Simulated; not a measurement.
# Sr2Ga6NH3, r2SCAN: a self-consistent calculation at fixed positions

Program: an electronic-structure code (development build), plane waves with its own PAW datasets. The cell is a known structure type with other elements put in, at an estimated volume. It was generated, and needn't be a real material.

## Input

Lengths are in Å, energies in eV and positions fractional. Keys for the starting density, mixing and convergence are left out.

```yaml
crystal:
  lattice:
    - [3.733475, 6.466566, 0.0]
    - [-3.733475, 6.466566, 0.0]
    - [0.0, 0.0, 4.023675]
  atoms:
    - { symbol: Sr, position: [0.6667, 0.6666, 0.0] }
    - { symbol: Sr, position: [0.3333, 0.3334, 0.0] }
    - { symbol: Ga, position: [0.0, 0.19, 0.0] }
    - { symbol: Ga, position: [0.19, 0.81, 0.0] }
    - { symbol: Ga, position: [0.81, 0.0, 0.0] }
    - { symbol: "N", position: [0.0, 0.0, 0.0] }
    - { symbol: Ga, position: [0.4532, 0.0, 0.5] }
    - { symbol: Ga, position: [0.0, 0.5468, 0.5] }
    - { symbol: Ga, position: [0.5468, 0.4532, 0.5] }
    - { symbol: H, position: [0.306194, 0.000237, 0.5] }
    - { symbol: H, position: [0.000237, 0.693569, 0.5] }
    - { symbol: H, position: [0.693569, 0.306194, 0.5] }
kpoints:
  mp_grid: { grid: [3, 3, 5], shift: [0.0, 0.0, 0.0] }
magnetization:
  spin_polarized: false
scf:
  occupations: { method: tetrahedron }
  lower_state_search: "off"
hamiltonian:
  pseudopotentials: { kind: paw }
  xc: r2scan
basis:
  ecutwfc: 500
```

## Result

- Free energy: -30256.3632 eV per cell, -2521.3636 eV per atom (its zero depends on the PAW datasets)
- Valence electrons: 106
- k-points at the start of the run: 15
- Spin: not polarised

Electrons near each atom are the smooth valence density's integral over a sphere (radii in Å: Sr 1.40, Ga 1.40, N 1.02, H 0.66). The spheres may overlap, only waves up to 11 Å⁻¹ are summed, and the values aren't ionic charges.

| Atom | Electrons |
|---|---|
| Sr 1 | 8.17 |
| Sr 2 | 8.17 |
| Ga 3 | 13.73 |
| Ga 4 | 13.73 |
| Ga 5 | 13.73 |
| N 6 | 6.92 |
| Ga 7 | 12.58 |
| Ga 8 | 12.57 |
| Ga 9 | 12.57 |
| H 10 | 1.09 |
| H 11 | 1.09 |
| H 12 | 1.09 |

Long-wave Fourier components of the smooth valence density, as its integral over the cell times exp(-iG·r), in electrons:

| h k l | d, Å | Re | Im |
|---|---|---|---|
| 0 1 0 | 6.467 | 6.27 | 0.00 |
| 1 0 0 | 6.467 | 6.28 | 0.00 |
| 1 1 0 | 6.467 | 6.28 | 0.00 |
| 0 0 1 | 4.024 | 13.9 | 0.00 |
| 1 -1 0 | 3.733 | 3.40 | -1.32 |
| 1 2 0 | 3.733 | 3.40 | -1.32 |
| 2 1 0 | 3.733 | 3.40 | 1.32 |
| 0 1 1 | 3.416 | 24.0 | 0.00 |
| 0 1 -1 | 3.416 | 24.0 | 0.00 |
| 1 0 1 | 3.416 | 24.0 | 0.00 |
| 1 0 -1 | 3.416 | 24.0 | 0.00 |
| 1 1 1 | 3.416 | 24.0 | 0.00 |
| 1 1 -1 | 3.416 | 24.0 | 0.00 |
| 0 2 0 | 3.233 | 19.1 | 0.00 |

This state isn't known to be the ground state.
